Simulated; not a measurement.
# Pd6Eu2Te2, r2SCAN: a self-consistent calculation at fixed positions

Program: an electronic-structure code (development build), plane waves with its own PAW datasets. The cell is a known structure type with other elements put in, at an estimated volume. It was generated, and needn't be a real material.

## Input

Lengths are in Å, energies in eV and positions fractional. Keys for the starting density, mixing and convergence are left out.

```yaml
crystal:
  lattice:
    - [6.012914, 0.0, 0.0]
    - [0.0, 6.012914, 0.0]
    - [0.0, 0.0, 5.674133]
  atoms:
    - { symbol: Pd, position: [0.0, 0.5, 0.1451] }
    - { symbol: Pd, position: [0.5, 0.0, 0.8549] }
    - { symbol: Pd, position: [0.25, 0.25, 0.5] }
    - { symbol: Pd, position: [0.25, 0.75, 0.5] }
    - { symbol: Pd, position: [0.75, 0.75, 0.5] }
    - { symbol: Pd, position: [0.75, 0.25, 0.5] }
    - { symbol: Eu, position: [0.0, 0.0, 0.0] }
    - { symbol: Eu, position: [0.5, 0.5, 0.0] }
    - { symbol: Te, position: [0.0, 0.5, 0.7211] }
    - { symbol: Te, position: [0.5, 0.0, 0.2789] }
kpoints:
  mp_grid: { grid: [3, 3, 3], shift: [0.5, 0.5, 0.5] }
magnetization:
  spin_polarized: false
scf:
  occupations: { method: fermi_dirac }
  lower_state_search: standard
hamiltonian:
  pseudopotentials: { kind: paw }
  xc: r2scan
basis:
  ecutwfc: 500
```

## Result

- Free energy: -73455.8579 eV per cell, -7345.5858 eV per atom (its zero depends on the PAW datasets)
- Energy extrapolated to zero smearing: -73455.6875 eV per cell
- Valence electrons: 174
- k-points at the start of the run: 14 (the crystal's symmetry wasn't imposed)
- Spin: not polarised

Electrons near each atom are the smooth valence density's integral over a sphere (radii in Å: Pd 1.40, Eu 1.40, Te 1.40). The spheres may overlap, only waves up to 11 Å⁻¹ are summed, and the values aren't ionic charges.

| Atom | Electrons |
|---|---|
| Pd 1 | 17.49 |
| Pd 2 | 17.49 |
| Pd 3 | 17.49 |
| Pd 4 | 17.49 |
| Pd 5 | 17.49 |
| Pd 6 | 17.49 |
| Eu 7 | 14.67 |
| Eu 8 | 14.67 |
| Te 9 | 14.66 |
| Te 10 | 14.66 |

Long-wave Fourier components of the smooth valence density, as its integral over the cell times exp(-iG·r), in electrons:

| h k l | d, Å | Re | Im |
|---|---|---|---|
| 0 0 1 | 5.674 | -20.9 | 0.00 |
| 1 1 0 | 4.252 | -28.0 | 0.00 |
| 1 -1 0 | 4.252 | -28.0 | 0.00 |
| 0 1 1 | 4.127 | 0.00 | -0.59 |
| 0 1 -1 | 4.127 | 0.00 | 0.59 |
| 1 0 1 | 4.127 | 0.00 | 0.59 |
| 1 0 -1 | 4.127 | 0.00 | -0.59 |
| 1 1 1 | 3.402 | 9.11 | 0.00 |
| 1 1 -1 | 3.402 | 9.11 | 0.00 |
| 1 -1 1 | 3.402 | 9.10 | 0.00 |
| 1 -1 -1 | 3.402 | 9.10 | 0.00 |
| 0 2 0 | 3.006 | 14.6 | 0.00 |
| 2 0 0 | 3.006 | 14.6 | 0.00 |
| 0 0 2 | 2.837 | 40.9 | 0.00 |

This state isn't known to be the ground state.
